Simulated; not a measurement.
# Pt2Lu2O4, PBEsol: a self-consistent calculation at fixed positions

Program: an electronic-structure code (development build), plane waves with its own PAW datasets. The cell is a known structure type with other elements put in, at an estimated volume. It was generated, and needn't be a real material.

## Input

Lengths are in Å, energies in eV and positions fractional. Keys for the starting density, mixing and convergence are left out.

```yaml
crystal:
  lattice:
    - [1.650084, 2.858028, 0.0]
    - [-1.650084, 2.858028, 0.0]
    - [0.0, 0.0, 12.580703]
  atoms:
    - { symbol: Pt, position: [0.3333, 0.3334, 0.25] }
    - { symbol: Pt, position: [0.6666, 0.6667, 0.75] }
    - { symbol: Lu, position: [0.0, 0.0, 0.0] }
    - { symbol: Lu, position: [0.0, 0.0, 0.5] }
    - { symbol: O, position: [0.3333, 0.3334, 0.0808] }
    - { symbol: O, position: [0.6666, 0.6667, 0.5808] }
    - { symbol: O, position: [0.3333, 0.3334, 0.4192] }
    - { symbol: O, position: [0.6667, 0.6667, 0.9192] }
kpoints:
  mp_grid: { grid: [6, 6, 2], shift: [0.0, 0.0, 0.0] }
magnetization:
  spin_polarized: false
scf:
  occupations: { method: fermi_dirac }
  lower_state_search: "off"
hamiltonian:
  pseudopotentials: { kind: paw }
  xc: pbesol
basis:
  ecutwfc: 420
```

## Result

- Free energy: -56239.7859 eV per cell, -7029.9732 eV per atom (its zero depends on the PAW datasets)
- Energy extrapolated to zero smearing: -56239.7614 eV per cell
- Valence electrons: 110
- k-points at the start of the run: 40
- Spin: not polarised

Electrons near each atom are the smooth valence density's integral over a sphere (radii in Å: Pt 1.40, Lu 1.40, O 0.95). The spheres may overlap, only waves up to 11 Å⁻¹ are summed, and the values aren't ionic charges.

| Atom | Electrons |
|---|---|
| Pt 1 | 16.64 |
| Pt 2 | 16.64 |
| Lu 3 | 23.42 |
| Lu 4 | 23.42 |
| O 5 | 5.75 |
| O 6 | 5.75 |
| O 7 | 5.75 |
| O 8 | 5.75 |

Long-wave Fourier components of the smooth valence density, as its integral over the cell times exp(-iG·r), in electrons:

| h k l | d, Å | Re | Im |
|---|---|---|---|
| 0 0 2 | 6.290 | 25.1 | 0.00 |
| 0 0 4 | 3.145 | 50.1 | 0.00 |
| 0 1 0 | 2.858 | 14.6 | 0.01 |
| 1 0 0 | 2.858 | 14.6 | 0.00 |
| 1 1 0 | 2.858 | 14.6 | 0.00 |
| 0 1 1 | 2.787 | -24.4 | 0.01 |
| 0 1 -1 | 2.787 | 24.4 | -0.01 |
| 1 0 1 | 2.787 | -24.4 | -0.01 |
| 1 0 -1 | 2.787 | 24.4 | 0.01 |
| 1 1 1 | 2.787 | 24.4 | 0.00 |
| 1 1 -1 | 2.787 | -24.4 | 0.00 |
| 0 1 2 | 2.602 | 36.5 | 0.00 |
| 0 1 -2 | 2.602 | 36.5 | 0.00 |
| 1 0 2 | 2.602 | 36.5 | 0.00 |

This state isn't known to be the ground state.
